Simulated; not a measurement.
# SrRuSn3, r2SCAN: a self-consistent calculation at fixed positions

Program: an electronic-structure code (development build), plane waves with its own PAW datasets. The cell is a known structure type with other elements put in, then strained and with its atoms displaced. It was generated, and needn't be a real material.

## Input

Lengths are in Å, energies in eV and positions fractional. Keys for the starting density, mixing and convergence are left out.

```yaml
crystal:
  lattice:
    - [0.004375, 4.819436, -0.001207]
    - [4.812763, 0.004375, -0.00402]
    - [2.413282, 2.41332, -5.660593]
  atoms:
    - { symbol: Sr, position: [0.988428, 0.021502, 0.006368] }
    - { symbol: Ru, position: [0.63521, 0.658723, 0.718545] }
    - { symbol: Sn, position: [0.749635, 0.223598, 0.511146] }
    - { symbol: Sn, position: [0.252739, 0.738374, 0.501399] }
    - { symbol: Sn, position: [0.415814, 0.365998, 0.192353] }
kpoints:
  mp_grid: { grid: [4, 4, 3], shift: [0.0, 0.5, 0.0] }
magnetization:
  spin_polarized: false
scf:
  occupations: { method: fermi_dirac, width: 0.0212 }
  lower_state_search: "off"
hamiltonian:
  pseudopotentials: { kind: paw }
  xc: r2scan
basis:
  ecutwfc: 500
```

## Result

- Free energy: -27563.0583 eV per cell, -5512.6117 eV per atom (its zero depends on the PAW datasets)
- Energy extrapolated to zero smearing: -27563.0552 eV per cell
- Valence electrons: 68
- k-points at the start of the run: 24
- Spin: not polarised

Electrons near each atom are the smooth valence density's integral over a sphere (radii in Å: Sr 1.40, Ru 1.40, Sn 1.40). The spheres may overlap, only waves up to 11 Å⁻¹ are summed, and the values aren't ionic charges.

| Atom | Electrons |
|---|---|
| Sr 1 | 7.98 |
| Ru 2 | 15.15 |
| Sn 3 | 12.34 |
| Sn 4 | 12.31 |
| Sn 5 | 12.35 |

Long-wave Fourier components of the smooth valence density, as its integral over the cell times exp(-iG·r), in electrons:

| h k l | d, Å | Re | Im |
|---|---|---|---|
| 0 0 1 | 5.658 | -14.3 | 3.25 |
| 1 0 1 | 4.435 | -9.82 | -3.18 |
| 1 0 0 | 4.433 | -11.2 | 4.67 |
| 0 1 1 | 4.431 | -12.9 | -6.21 |
| 0 1 0 | 4.426 | -6.47 | 1.96 |
| 1 1 1 | 3.409 | 6.82 | -1.24 |
| 1 -1 0 | 3.402 | 6.39 | 2.19 |
| 0 1 2 | 2.971 | 12.1 | 1.73 |
| 1 0 2 | 2.971 | 16.5 | 3.42 |
| 1 0 -1 | 2.970 | 14.8 | -2.69 |
| 0 1 -1 | 2.966 | 16.0 | -4.37 |
| 1 1 2 | 2.922 | 23.2 | 2.37 |
| 1 1 0 | 2.918 | 19.2 | 0.24 |
| 1 -1 -1 | 2.917 | 24.6 | -3.51 |

This state isn't known to be the ground state.
